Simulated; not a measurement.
# B2Ni2Co2, BLYP +U with spin-orbit coupling: a self-consistent calculation at fixed positions

Program: an electronic-structure code (development build), plane waves with its own PAW datasets. The cell is a known structure type with other elements put in, then strained and with its atoms displaced. It was generated, and needn't be a real material.

## Input

Lengths are in Å, energies in eV and positions fractional. Keys for the starting density, mixing and convergence are left out.

```yaml
crystal:
  lattice:
    - [1.69621, 3.086694, 0.108058]
    - [-1.738433, 3.111071, 0.02323]
    - [0.107229, 0.095816, 4.275655]
  atoms:
    - { symbol: B, position: [0.286316, 0.346742, 0.243536] }
    - { symbol: B, position: [0.699804, 0.669598, 0.744919] }
    - { symbol: Ni, position: [0.362776, 0.315202, 0.754403], spin: 2, spin_axis: [0.53329, 0.75363, 0.38425] }
    - { symbol: Ni, position: [0.685791, 0.633523, 0.248269], spin: 2, spin_axis: [0.53329, 0.75363, 0.38425] }
    - { symbol: Co, position: [0.985745, 0.040552, 0.993854], spin: 3, spin_axis: [0.53329, 0.75363, 0.38425] }
    - { symbol: Co, position: [0.020126, 0.972966, 0.490104], spin: 3, spin_axis: [0.53329, 0.75363, 0.38425] }
kpoints:
  mp_grid: { grid: [6, 6, 4], shift: [0.5, 0.5, 0.5] }
magnetization:
  noncollinear: true
  spin_orbit: true
scf:
  occupations: { method: fermi_dirac, width: 0.0401 }
hamiltonian:
  pseudopotentials: { kind: paw_fr }
  xc: blyp
  hubbard:
    projectors: all-electron-ortho-atomic
    sites:
      - { species: Co, l: d, u_eff: 4.46 }
      - { species: Ni, l: d, u_eff: 3.85 }
basis:
  ecutwfc: 420
```

## Result

- Free energy: -22264.7168 eV per cell, -3710.7861 eV per atom (its zero depends on the PAW datasets)
- Energy extrapolated to zero smearing: -22264.7120 eV per cell
- Valence electrons: 76
- k-points at the start of the run: 144
- Spin: spinor wavefunctions
- Total spin moment of the cell: about (-0.6, 1.8, 2.2) μB

Electrons near each atom are the smooth valence density's integral over a sphere (radii in Å: B 1.15, Ni 1.38, Co 1.39). The spheres may overlap, only waves up to 11 Å⁻¹ are summed, and the values aren't ionic charges. The spin moments are the program's own, under a smooth weight round each atom that overlaps its neighbours', so an atom can show some of a neighbour's spin and they needn't add up to the total.

| Atom | Electrons | Spin moment (x, y, z), μB |
|---|---|---|
| B 1 | 3.37 | 0.00, 0.00, 0.00 |
| B 2 | 3.25 | 0.00, -0.01, -0.01 |
| Ni 3 | 19.13 | -0.03, 0.08, 0.10 |
| Ni 4 | 19.27 | -0.04, 0.10, 0.12 |
| Co 5 | 18.18 | -0.30, 0.93, 1.09 |
| Co 6 | 18.08 | -0.30, 0.89, 1.05 |

Eigenvalues of the Hubbard occupation matrices (spin and orbital together):

- Ni 3 3d: 0.81 0.84 0.86 0.88 0.89 0.90 0.91 0.93 0.94 0.94
- Ni 4 3d: 0.81 0.84 0.86 0.88 0.89 0.90 0.92 0.93 0.93 0.94
- Co 5 3d: 0.17 0.41 0.78 0.90 0.91 0.92 0.93 0.93 0.95 0.96
- Co 6 3d: 0.18 0.39 0.85 0.89 0.90 0.91 0.92 0.94 0.94 0.96

Long-wave Fourier components of the smooth valence density, as its integral over the cell times exp(-iG·r), in electrons:

| h k l | d, Å | Re | Im |
|---|---|---|---|
| 0 0 1 | 4.269 | 0.63 | -0.35 |
| 1 1 0 | 3.096 | 11.6 | -1.64 |
| 0 1 0 | 3.021 | 8.71 | -3.38 |
| 1 0 0 | 2.982 | 10.2 | 1.70 |
| 1 1 1 | 2.561 | -21.4 | -2.66 |
| 1 0 1 | 2.522 | 18.6 | -1.35 |
| 0 1 -1 | 2.493 | -19.6 | -8.30 |
| 1 1 -1 | 2.455 | 20.3 | -1.64 |
| 0 1 1 | 2.440 | 18.5 | -1.88 |
| 1 0 -1 | 2.373 | -18.5 | 5.65 |
| 0 0 2 | 2.134 | -3.37 | 2.32 |
| 1 1 2 | 1.795 | 25.2 | 0.67 |
| 1 0 2 | 1.791 | 27.9 | -0.36 |
| 1 2 0 | 1.781 | 35.3 | 1.41 |

This state isn't known to be the ground state.
